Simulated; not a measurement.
# F4N6, PBE: a self-consistent calculation at fixed positions

Program: an electronic-structure code (development build), plane waves with its own PAW datasets. The cell is a known structure type with other elements put in, then strained and with its atoms displaced. It was generated, and needn't be a real material.

## Input

Lengths are in Å, energies in eV and positions fractional. Keys for the starting density, mixing and convergence are left out.

```yaml
crystal:
  lattice:
    - [-0.007693, 2.807973, -0.001303]
    - [4.9288, -1.417774, -0.008285]
    - [0.610184, 0.001566, -6.758419]
  atoms:
    - { symbol: F, position: [0.189764, 0.423163, 0.851038] }
    - { symbol: F, position: [0.791367, 0.577809, 0.138203] }
    - { symbol: F, position: [0.585644, 0.224321, 0.548834] }
    - { symbol: F, position: [0.381604, 0.778325, 0.436893] }
    - { symbol: "N", position: [0.021134, 0.074321, 0.725372] }
    - { symbol: "N", position: [0.969389, 0.93018, 0.28481] }
    - { symbol: "N", position: [0.755374, 0.554712, 0.669782] }
    - { symbol: "N", position: [0.182716, 0.42543, 0.334541] }
    - { symbol: "N", position: [0.375272, 0.749653, 0.967733] }
    - { symbol: "N", position: [0.624695, 0.254317, 0.024995] }
kpoints:
  mp_grid: { grid: [7, 4, 3], shift: [0.5, 0.0, 0.0] }
magnetization:
  spin_polarized: false
scf:
  occupations: { method: fermi_dirac }
  lower_state_search: "off"
hamiltonian:
  pseudopotentials: { kind: paw }
  xc: pbe
basis:
  ecutwfc: 420
```

## Result

- Free energy: -5493.4744 eV per cell, -549.3474 eV per atom (its zero depends on the PAW datasets)
- Energy extrapolated to zero smearing: -5493.3346 eV per cell
- Valence electrons: 58
- k-points at the start of the run: 43
- Spin: not polarised

Electrons near each atom are the smooth valence density's integral over a sphere (radii in Å: F 0.96, N 1.02). The spheres may overlap, only waves up to 11 Å⁻¹ are summed, and the values aren't ionic charges.

| Atom | Electrons |
|---|---|
| F 1 | 6.53 |
| F 2 | 6.52 |
| F 3 | 6.49 |
| F 4 | 6.51 |
| N 5 | 4.10 |
| N 6 | 4.11 |
| N 7 | 4.13 |
| N 8 | 4.10 |
| N 9 | 4.13 |
| N 10 | 4.14 |

Long-wave Fourier components of the smooth valence density, as its integral over the cell times exp(-iG·r), in electrons:

| h k l | d, Å | Re | Im |
|---|---|---|---|
| 0 0 1 | 6.757 | -1.47 | 0.03 |
| 0 1 0 | 4.904 | -9.07 | -0.57 |
| 0 1 1 | 4.154 | 1.34 | -0.01 |
| 0 1 -1 | 3.807 | -13.6 | 0.99 |
| 0 0 2 | 3.379 | 2.50 | 1.35 |
| 0 1 2 | 2.910 | -1.64 | 0.56 |
| 1 -1 0 | 2.704 | -2.99 | -0.38 |
| 1 0 0 | 2.696 | -1.98 | -0.21 |
| 0 1 -2 | 2.670 | 3.82 | -0.80 |
| 1 -1 -1 | 2.531 | 5.29 | -0.11 |
| 1 0 1 | 2.526 | 5.97 | 0.60 |
| 1 -1 1 | 2.489 | -0.29 | 0.96 |
| 1 0 -1 | 2.481 | 1.55 | 1.15 |
| 0 2 0 | 2.452 | -2.12 | 0.54 |

This state isn't known to be the ground state.
